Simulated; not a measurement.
# Hg4Li2Cl10, a composed functional: a self-consistent calculation at fixed positions

Program: an electronic-structure code (development build), plane waves with its own PAW datasets. The cell is a known structure type with other elements put in, at an estimated volume, with no exact symmetry. It was generated, and needn't be a real material.

## Input

Lengths are in Å, energies in eV and positions fractional. Keys for the starting density, mixing and convergence are left out.

```yaml
crystal:
  lattice:
    - [7.47680698, 0.06462436, -0.02697852]
    - [0.08838367, 6.74202863, -0.13729123]
    - [-0.11645794, -0.19933482, 8.25265951]
  atoms:
    - { symbol: Hg, position: [0.509981, 0.992013, 0.188915] }
    - { symbol: Hg, position: [0.02566, 0.480934, 0.46738] }
    - { symbol: Hg, position: [0.567247, 0.036283, 0.712254] }
    - { symbol: Hg, position: [0.910754, 0.536334, 0.921099] }
    - { symbol: Li, position: [0.343985, 0.562809, 0.900126] }
    - { symbol: Li, position: [0.098467, 0.036139, 0.816507] }
    - { symbol: Cl, position: [0.513874, 0.505547, 0.43943] }
    - { symbol: Cl, position: [0.008216, 0.974377, 0.158397] }
    - { symbol: Cl, position: [0.145012, 0.725106, 0.714395] }
    - { symbol: Cl, position: [0.875544, 0.243309, 0.692179] }
    - { symbol: Cl, position: [0.694557, 0.7681, 0.444403] }
    - { symbol: Cl, position: [0.325944, 0.200038, 0.441192] }
    - { symbol: Cl, position: [0.186521, 0.679271, 0.153011] }
    - { symbol: Cl, position: [0.816742, 0.250317, 0.184879] }
    - { symbol: Cl, position: [0.331156, 0.236284, 0.928415] }
    - { symbol: Cl, position: [0.615914, 0.759627, 0.943913] }
kpoints:
  mp_grid: { grid: [3, 3, 3], shift: [0.0, 0.5, 0.0] }
magnetization:
  spin_polarized: false
scf:
  occupations: { method: fermi_dirac }
  lower_state_search: "off"
hamiltonian:
  pseudopotentials: { kind: paw }
  xc: { exchange: { rpbe: 0.79, slater: 0.21 }, correlation: pbe }
basis:
  ecutwfc: 420
```

## Result

- Free energy: -66103.3788 eV per cell, -4131.4612 eV per atom (its zero depends on the PAW datasets)
- Energy extrapolated to zero smearing: -66103.2376 eV per cell
- Valence electrons: 156
- k-points at the start of the run: 14
- Spin: not polarised

Electrons near each atom are the smooth valence density's integral over a sphere (radii in Å: Hg 1.40, Li 1.40, Cl 1.28). The spheres may overlap, only waves up to 11 Å⁻¹ are summed, and the values aren't ionic charges.

| Atom | Electrons |
|---|---|
| Hg 1 | 18.40 |
| Hg 2 | 18.43 |
| Hg 3 | 18.42 |
| Hg 4 | 18.44 |
| Li 5 | 2.86 |
| Li 6 | 2.79 |
| Cl 7 | 6.07 |
| Cl 8 | 6.09 |
| Cl 9 | 6.23 |
| Cl 10 | 6.18 |
| Cl 11 | 6.11 |
| Cl 12 | 6.07 |
| Cl 13 | 6.12 |
| Cl 14 | 6.09 |
| Cl 15 | 6.22 |
| Cl 16 | 6.19 |

Long-wave Fourier components of the smooth valence density, as its integral over the cell times exp(-iG·r), in electrons:

| h k l | d, Å | Re | Im |
|---|---|---|---|
| 0 0 1 | 8.246 | 3.81 | 3.79 |
| 1 0 0 | 7.474 | -0.16 | 10.3 |
| 0 1 0 | 6.736 | 0.26 | -0.12 |
| 1 0 -1 | 5.585 | 5.58 | -0.61 |
| 1 0 1 | 5.492 | -7.15 | 8.67 |
| 0 1 -1 | 5.334 | 6.66 | 13.7 |
| 0 1 1 | 5.107 | 11.2 | 3.79 |
| 1 1 0 | 5.057 | -51.2 | 5.21 |
| 1 -1 0 | 4.952 | -49.3 | 1.42 |
| 1 1 -1 | 4.399 | 7.28 | -0.55 |
| 1 -1 1 | 4.286 | 2.51 | -16.1 |
| 1 1 1 | 4.227 | -1.74 | -10.2 |
| 1 -1 -1 | 4.206 | -4.79 | -4.79 |
| 0 0 2 | 4.123 | -0.45 | 3.74 |

This state isn't known to be the ground state.
